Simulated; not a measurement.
# KNi2In9, a composed functional: a self-consistent calculation at fixed positions

Program: an electronic-structure code (development build), plane waves with its own PAW datasets. The cell is strained, with displaced atoms. It was generated, and needn't be a real material.

## Input

Lengths are in Å, energies in eV and positions fractional. Keys for the starting density, mixing and convergence are left out.

```yaml
crystal:
  lattice:
    - [4.514109, 7.837158, 0.062014]
    - [-4.435831, 7.791965, 0.046503]
    - [0.007477, 0.030202, 4.3321]
  atoms:
    - { symbol: K, position: [0.008776, 0.950233, 0.96186] }
    - { symbol: Ni, position: [0.345929, 0.324146, 0.967932] }
    - { symbol: Ni, position: [0.675729, 0.668979, 0.000157] }
    - { symbol: In, position: [0.194611, 0.20361, 0.489258] }
    - { symbol: In, position: [0.776161, 0.451972, 0.479413] }
    - { symbol: In, position: [0.579181, 0.230364, 0.483106] }
    - { symbol: In, position: [0.766745, 0.83772, 0.534694] }
    - { symbol: In, position: [0.200252, 0.572701, 0.47841] }
    - { symbol: In, position: [0.416782, 0.794381, 0.497712] }
    - { symbol: In, position: [0.971174, 0.524938, 0.02597] }
    - { symbol: In, position: [0.505704, 0.51646, 0.984082] }
    - { symbol: In, position: [0.504749, 0.02077, 0.996428] }
kpoints:
  mp_grid: { grid: [3, 3, 4], shift: [0.5, 0.5, 0.0] }
magnetization:
  spin_polarized: false
scf:
  occupations: { method: fermi_dirac, width: 0.0997 }
  lower_state_search: "off"
hamiltonian:
  pseudopotentials: { kind: paw }
  xc: { exchange: r2scan, correlation: pbe }
basis:
  ecutwfc: 500
```

## Result

- Free energy: -63736.0394 eV per cell, -5311.3366 eV per atom (its zero depends on the PAW datasets)
- Energy extrapolated to zero smearing: -63735.9777 eV per cell
- Valence electrons: 162
- k-points at the start of the run: 19
- Spin: not polarised

Electrons near each atom are the smooth valence density's integral over a sphere (radii in Å: K 1.40, Ni 1.38, In 1.40). The spheres may overlap, only waves up to 11 Å⁻¹ are summed, and the values aren't ionic charges.

| Atom | Electrons |
|---|---|
| K 1 | 7.83 |
| Ni 2 | 17.60 |
| Ni 3 | 17.79 |
| In 4 | 11.33 |
| In 5 | 11.45 |
| In 6 | 11.39 |
| In 7 | 11.43 |
| In 8 | 11.36 |
| In 9 | 11.38 |
| In 10 | 11.53 |
| In 11 | 11.48 |
| In 12 | 11.56 |

Long-wave Fourier components of the smooth valence density, as its integral over the cell times exp(-iG·r), in electrons:

| h k l | d, Å | Re | Im |
|---|---|---|---|
| 1 1 0 | 7.814 | -30.3 | 2.52 |
| 1 0 0 | 7.800 | -31.3 | 4.43 |
| 0 1 0 | 7.733 | -27.8 | 3.71 |
| 2 1 0 | 4.522 | 18.2 | -4.03 |
| 1 2 0 | 4.483 | 20.2 | 7.09 |
| 1 -1 0 | 4.475 | 22.8 | -6.93 |
| 0 0 1 | 4.332 | 8.28 | 1.98 |
| 2 2 0 | 3.907 | -9.40 | 1.31 |
| 2 0 0 | 3.900 | -4.17 | -2.74 |
| 0 2 0 | 3.866 | -1.01 | -0.56 |
| 1 1 1 | 3.811 | -16.4 | 2.65 |
| 1 0 1 | 3.803 | -10.5 | 0.34 |
| 0 1 1 | 3.786 | -11.9 | 6.60 |
| 0 1 -1 | 3.773 | -11.1 | -0.69 |

This state isn't known to be the ground state.
